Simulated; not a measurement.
# H4Al4Sr2, r2SCAN: a self-consistent calculation at fixed positions

Program: an electronic-structure code (development build), plane waves with its own PAW datasets. The cell is a slab in vacuum. It was generated, and needn't be a real material.

## Input

Lengths are in Å, energies in eV and positions fractional. Keys for the starting density, mixing and convergence are left out.

```yaml
crystal:
  lattice:
    - [4.775268, 0.0, 0.0]
    - [-0.018108, 4.557319, 0.0]
    - [0.0, 0.0, 23.67206513]
  atoms:
    - { symbol: H, position: [0.104383, 0.427924, 0.35907302] }
    - { symbol: H, position: [0.089425, 0.902486, 0.52881222] }
    - { symbol: H, position: [0.908903, 0.892729, 0.4143232] }
    - { symbol: H, position: [0.925537, 0.440587, 0.58557896] }
    - { symbol: Al, position: [0.466647, 0.427651, 0.36025345] }
    - { symbol: Al, position: [0.479015, 0.930404, 0.52697057] }
    - { symbol: Al, position: [0.535358, 0.906032, 0.40785456] }
    - { symbol: Al, position: [0.542019, 0.444209, 0.58476308] }
    - { symbol: Sr, position: [0.995757, 0.421646, 0.47299313] }
    - { symbol: Sr, position: [0.018383, 0.919986, 0.64092698] }
kpoints:
  mp_grid: { grid: [4, 4, 1], shift: [0.0, 0.0, 0.0] }
magnetization:
  spin_polarized: false
scf:
  occupations: { method: cold, width: 0.0136 }
  lower_state_search: "off"
hamiltonian:
  pseudopotentials: { kind: paw }
  xc: r2scan
efield:
  axis: 3
  dipole_correction: true
basis:
  ecutwfc: 500
```

## Result

- Free energy: -9335.5629 eV per cell, -933.5563 eV per atom (its zero depends on the PAW datasets)
- Energy extrapolated to zero smearing: -9335.5629 eV per cell
- Valence electrons: 36
- k-points at the start of the run: 10
- Spin: not polarised

Electrons near each atom are the smooth valence density's integral over a sphere (radii in Å: H 0.66, Al 1.40, Sr 1.40). The spheres may overlap, only waves up to 11 Å⁻¹ are summed, and the values aren't ionic charges.

| Atom | Electrons |
|---|---|
| H 1 | 0.65 |
| H 2 | 0.64 |
| H 3 | 0.65 |
| H 4 | 0.65 |
| Al 5 | 1.98 |
| Al 6 | 2.02 |
| Al 7 | 2.08 |
| Al 8 | 2.01 |
| Sr 9 | 7.98 |
| Sr 10 | 7.94 |

Long-wave Fourier components of the smooth valence density, as its integral over the cell times exp(-iG·r), in electrons:

| h k l | d, Å | Re | Im |
|---|---|---|---|
| 0 0 1 | 23.672 | -29.0 | 3.45 |
| 0 0 2 | 11.836 | 13.2 | -3.53 |
| 0 0 3 | 7.891 | 0.66 | -0.05 |
| 0 0 4 | 5.918 | -5.23 | 4.65 |
| 1 0 0 | 4.775 | 10.4 | -0.47 |
| 0 0 5 | 4.734 | 1.36 | -7.15 |
| 1 0 1 | 4.681 | -8.26 | 4.32 |
| 1 0 -1 | 4.681 | -8.49 | -4.11 |
| 0 1 0 | 4.557 | -0.43 | 0.72 |
| 0 1 1 | 4.475 | -0.99 | 5.12 |
| 0 1 -1 | 4.475 | 4.37 | -4.84 |
| 1 0 2 | 4.428 | 3.59 | -3.84 |
| 1 0 -2 | 4.428 | 4.12 | 5.04 |
| 0 1 2 | 4.253 | -1.05 | -8.34 |

This state isn't known to be the ground state.
